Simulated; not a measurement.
# C2B3Li4, r2SCAN: a self-consistent calculation at fixed positions

Program: an electronic-structure code (development build), plane waves with its own PAW datasets. The cell is a crystal's, with a point defect. It was generated, and needn't be a real material.

## Input

Lengths are in Å, energies in eV and positions fractional. Keys for the starting density, mixing and convergence are left out.

```yaml
crystal:
  lattice:
    - [4.096695, 0.05441, -0.001102]
    - [0.05441, 4.075864, -0.00826]
    - [-0.001892, -0.01418, 7.333475]
  atoms:
    - { symbol: C, position: [0.005938, 0.514757, 0.22108] }
    - { symbol: C, position: [0.496715, 0.000195, 0.779739] }
    - { symbol: B, position: [0.494862, 0.761352, 0.953085] }
    - { symbol: B, position: [0.749166, 0.500086, 0.051939] }
    - { symbol: B, position: [0.492637, 0.24603, 0.940098] }
    - { symbol: Li, position: [0.009357, 0.99245, 0.499967] }
    - { symbol: Li, position: [0.494283, 0.507466, 0.501735] }
    - { symbol: Li, position: [0.507424, 0.998436, 0.212734] }
    - { symbol: Li, position: [0.007228, 0.488144, 0.795507] }
kpoints:
  mp_grid: { grid: [5, 5, 3], shift: [0.5, 0.5, 0.0] }
magnetization:
  spin_polarized: false
scf:
  occupations: { method: fermi_dirac }
  lower_state_search: "off"
hamiltonian:
  pseudopotentials: { kind: paw }
  xc: r2scan
basis:
  ecutwfc: 500
```

## Result

- Free energy: -1787.5063 eV per cell, -198.6118 eV per atom (its zero depends on the PAW datasets)
- Energy extrapolated to zero smearing: -1787.4649 eV per cell
- Valence electrons: 29
- k-points at the start of the run: 38
- Spin: not polarised

Electrons near each atom are the smooth valence density's integral over a sphere (radii in Å: C 1.06, B 1.15, Li 1.40). The spheres may overlap, only waves up to 11 Å⁻¹ are summed, and the values aren't ionic charges.

| Atom | Electrons |
|---|---|
| C 1 | 3.38 |
| C 2 | 3.82 |
| B 3 | 3.13 |
| B 4 | 3.29 |
| B 5 | 3.17 |
| Li 6 | 2.43 |
| Li 7 | 2.39 |
| Li 8 | 2.80 |
| Li 9 | 2.69 |

Long-wave Fourier components of the smooth valence density, as its integral over the cell times exp(-iG·r), in electrons:

| h k l | d, Å | Re | Im |
|---|---|---|---|
| 0 0 1 | 7.333 | 5.01 | 0.79 |
| 1 0 0 | 4.096 | -3.94 | 1.51 |
| 0 1 0 | 4.075 | -1.66 | 0.35 |
| 0 0 2 | 3.667 | -0.70 | 1.23 |
| 1 0 -1 | 3.576 | -3.89 | 4.51 |
| 1 0 1 | 3.575 | -2.44 | -1.04 |
| 0 1 -1 | 3.568 | -2.11 | -2.38 |
| 0 1 1 | 3.556 | -0.98 | 2.10 |
| 1 1 0 | 2.928 | -4.69 | -1.07 |
| 1 -1 0 | 2.851 | -4.45 | -1.11 |
| 1 0 -2 | 2.732 | -2.37 | 1.83 |
| 1 0 2 | 2.731 | -0.77 | 0.15 |
| 0 1 -2 | 2.731 | -1.31 | -0.09 |
| 1 1 -1 | 2.722 | -5.16 | -0.94 |

This state isn't known to be the ground state.
